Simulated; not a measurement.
# Fe2F4, r2SCAN +U: a self-consistent calculation at fixed positions

Program: an electronic-structure code (development build), plane waves with its own PAW datasets. The cell is a known structure type with other elements put in, at an estimated volume. It was generated, and needn't be a real material.

## Input

Lengths are in Å, energies in eV and positions fractional. Keys for the starting density, mixing and convergence are left out.

```yaml
crystal:
  lattice:
    - [4.677849, 0.0, 0.0]
    - [0.0, 4.677849, 0.0]
    - [0.0, 0.0, 3.102402]
  atoms:
    - { symbol: Fe, position: [0.0, 0.0, 0.0], spin: 4.0 }
    - { symbol: Fe, position: [0.5, 0.5, 0.5], spin: -4.0 }
    - { symbol: F, position: [0.3012, 0.3012, 0.0] }
    - { symbol: F, position: [0.1988, 0.8012, 0.5] }
    - { symbol: F, position: [0.6988, 0.6988, 0.0] }
    - { symbol: F, position: [0.8012, 0.1988, 0.5] }
kpoints:
  mp_grid: { grid: [4, 4, 6], shift: [0.5, 0.5, 0.5] }
magnetization:
  spin_polarized: true
scf:
  occupations: { method: fermi_dirac }
hamiltonian:
  pseudopotentials: { kind: paw }
  xc: r2scan
  hubbard:
    projectors: all-electron-ortho-atomic
    sites: [{ species: Fe, l: d, u: 3.15, j: 0.63 }]
basis:
  ecutwfc: 500
```

## Result

- Free energy: -12212.5565 eV per cell, -2035.4261 eV per atom (its zero depends on the PAW datasets)
- Energy extrapolated to zero smearing: -12212.5565 eV per cell
- Valence electrons: 60
- k-points at the start of the run: 18
- Spin: collinear
- Total spin moment of the cell: about 0.0 μB

Electrons near each atom are the smooth valence density's integral over a sphere (radii in Å: Fe 1.40, F 0.96). The spheres may overlap, only waves up to 11 Å⁻¹ are summed, and the values aren't ionic charges. The spin moments are the program's own, from other spheres that don't overlap.

| Atom | Electrons | Spin moment, μB |
|---|---|---|
| Fe 1 | 15.61 | 3.43 |
| Fe 2 | 15.61 | -3.43 |
| F 3 | 6.80 | -0.01 |
| F 4 | 6.80 | 0.01 |
| F 5 | 6.80 | -0.01 |
| F 6 | 6.80 | 0.01 |

Long-wave Fourier components of the smooth valence density, as its integral over the cell times exp(-iG·r), in electrons:

| h k l | d, Å | Re | Im |
|---|---|---|---|
| 1 1 0 | 3.308 | 26.0 | 0.00 |
| 1 -1 0 | 3.308 | 26.0 | 0.00 |
| 0 1 1 | 2.586 | 14.4 | 0.00 |
| 0 1 -1 | 2.586 | 14.4 | 0.00 |
| 1 0 1 | 2.586 | 14.4 | 0.00 |
| 1 0 -1 | 2.586 | 14.4 | 0.00 |
| 0 2 0 | 2.339 | 4.54 | 0.00 |
| 2 0 0 | 2.339 | 4.54 | 0.00 |
| 1 1 1 | 2.263 | -16.2 | 0.00 |
| 1 1 -1 | 2.263 | -16.2 | 0.00 |
| 1 -1 1 | 2.263 | 16.2 | 0.00 |
| 1 -1 -1 | 2.263 | 16.2 | 0.00 |
| 1 2 0 | 2.092 | 9.81 | 0.00 |
| 1 -2 0 | 2.092 | -9.81 | 0.00 |

This state isn't known to be the ground state.
